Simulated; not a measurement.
# Ag2P2, BLYP: a self-consistent calculation at fixed positions

Program: an electronic-structure code (development build), plane waves with its own PAW datasets. The cell is a known structure type with other elements put in, at an estimated volume. It was generated, and needn't be a real material.

## Input

Lengths are in Å, energies in eV and positions fractional. Keys for the starting density, mixing and convergence are left out.

```yaml
crystal:
  lattice:
    - [4.522824, 0.0, 0.0]
    - [0.0, 4.522824, 0.0]
    - [0.0, 0.0, 3.870766]
  atoms:
    - { symbol: Ag, position: [0.5, 0.5, 0.0] }
    - { symbol: P, position: [0.0, 0.5, 0.5] }
    - { symbol: P, position: [0.5, 0.0, 0.5] }
    - { symbol: Ag, position: [0.0, 0.0, 0.0] }
kpoints:
  mp_grid: { grid: [4, 4, 5], shift: [0.0, 0.0, 0.0] }
magnetization:
  spin_polarized: false
scf:
  occupations: { method: fermi_dirac }
  lower_state_search: "off"
hamiltonian:
  pseudopotentials: { kind: paw }
  xc: blyp
basis:
  ecutwfc: 420
```

## Result

- Free energy: -16728.7207 eV per cell, -4182.1802 eV per atom (its zero depends on the PAW datasets)
- Energy extrapolated to zero smearing: -16728.6946 eV per cell
- Valence electrons: 48
- k-points at the start of the run: 18
- Spin: not polarised

Electrons near each atom are the smooth valence density's integral over a sphere (radii in Å: Ag 1.40, P 1.39). The spheres may overlap, only waves up to 11 Å⁻¹ are summed, and the values aren't ionic charges.

| Atom | Electrons |
|---|---|
| Ag 1 | 17.91 |
| P 2 | 4.04 |
| P 3 | 4.04 |
| Ag 4 | 17.91 |

Long-wave Fourier components of the smooth valence density, as its integral over the cell times exp(-iG·r), in electrons:

| h k l | d, Å | Re | Im |
|---|---|---|---|
| 0 0 1 | 3.871 | 24.0 | 0.00 |
| 1 1 0 | 3.198 | 22.4 | 0.00 |
| 1 -1 0 | 3.198 | 22.4 | 0.00 |
| 1 1 1 | 2.466 | 23.3 | 0.00 |
| 1 1 -1 | 2.466 | 23.3 | 0.00 |
| 1 -1 1 | 2.466 | 23.3 | 0.00 |
| 1 -1 -1 | 2.466 | 23.3 | 0.00 |
| 0 2 0 | 2.261 | 20.9 | 0.00 |
| 2 0 0 | 2.261 | 20.9 | 0.00 |
| 0 2 1 | 1.953 | 15.7 | 0.00 |
| 0 2 -1 | 1.953 | 15.7 | 0.00 |
| 2 0 1 | 1.953 | 15.7 | 0.00 |
| 2 0 -1 | 1.953 | 15.7 | 0.00 |
| 0 0 2 | 1.935 | 16.4 | 0.00 |

This state isn't known to be the ground state.
